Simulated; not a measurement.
# O, a composed functional: a self-consistent calculation at fixed positions

Program: an electronic-structure code (development build), plane waves with its own PAW datasets. The system is an isolated atom, molecule or cluster in a periodic box.

## Input

Lengths are in Å, energies in eV and positions fractional. Keys for the starting density, mixing and convergence are left out.

```yaml
crystal:
  lattice:
    - [9.440321, 0.0, 0.0]
    - [0.0, 8.457616, 0.0]
    - [0.0, 0.0, 11.297377]
  atoms:
    - { symbol: O, position: [0.427196, 0.376095, 0.430562] }
kpoints:
  mp_grid: { grid: [1, 1, 1], shift: [0.0, 0.0, 0.0] }
magnetization:
  spin_polarized: false
scf:
  occupations: { method: fermi_dirac }
  lower_state_search: "off"
hamiltonian:
  pseudopotentials: { kind: paw }
  xc: { exchange: slater, correlation: pbe }
basis:
  ecutwfc: 420
```

## Result

- Free energy: -539.1435 eV per cell, -539.1435 eV per atom (its zero depends on the PAW datasets)
- Energy extrapolated to zero smearing: -538.9526 eV per cell
- Valence electrons: 6
- k-points at the start of the run: 1
- Spin: not polarised

Electrons near each atom are the smooth valence density's integral over a sphere (radii in Å: O 0.95). The spheres may overlap, only waves up to 11 Å⁻¹ are summed, and the values aren't ionic charges.

| Atom | Electrons |
|---|---|
| O 1 | 4.99 |

Long-wave Fourier components of the smooth valence density, as its integral over the cell times exp(-iG·r), in electrons:

| h k l | d, Å | Re | Im |
|---|---|---|---|
| 0 0 1 | 11.297 | -5.29 | -2.46 |
| 1 0 0 | 9.440 | -5.17 | -2.55 |
| 0 1 0 | 8.458 | -4.07 | -4.01 |
| 1 0 1 | 7.244 | 3.51 | 4.37 |
| 1 0 -1 | 7.244 | 5.61 | 0.12 |
| 0 1 1 | 6.771 | 1.94 | 5.21 |
| 0 1 -1 | 6.771 | 5.23 | 1.86 |
| 1 1 0 | 6.299 | 1.80 | 5.18 |
| 1 -1 0 | 6.299 | 5.21 | -1.73 |
| 0 0 2 | 5.649 | 3.46 | 4.12 |
| 1 1 1 | 5.502 | 0.54 | -5.32 |
| 1 1 -1 | 5.502 | -3.72 | -3.83 |
| 1 -1 1 | 5.502 | -5.31 | -0.61 |
| 1 -1 -1 | 5.502 | -3.88 | 3.67 |

This state isn't known to be the ground state.
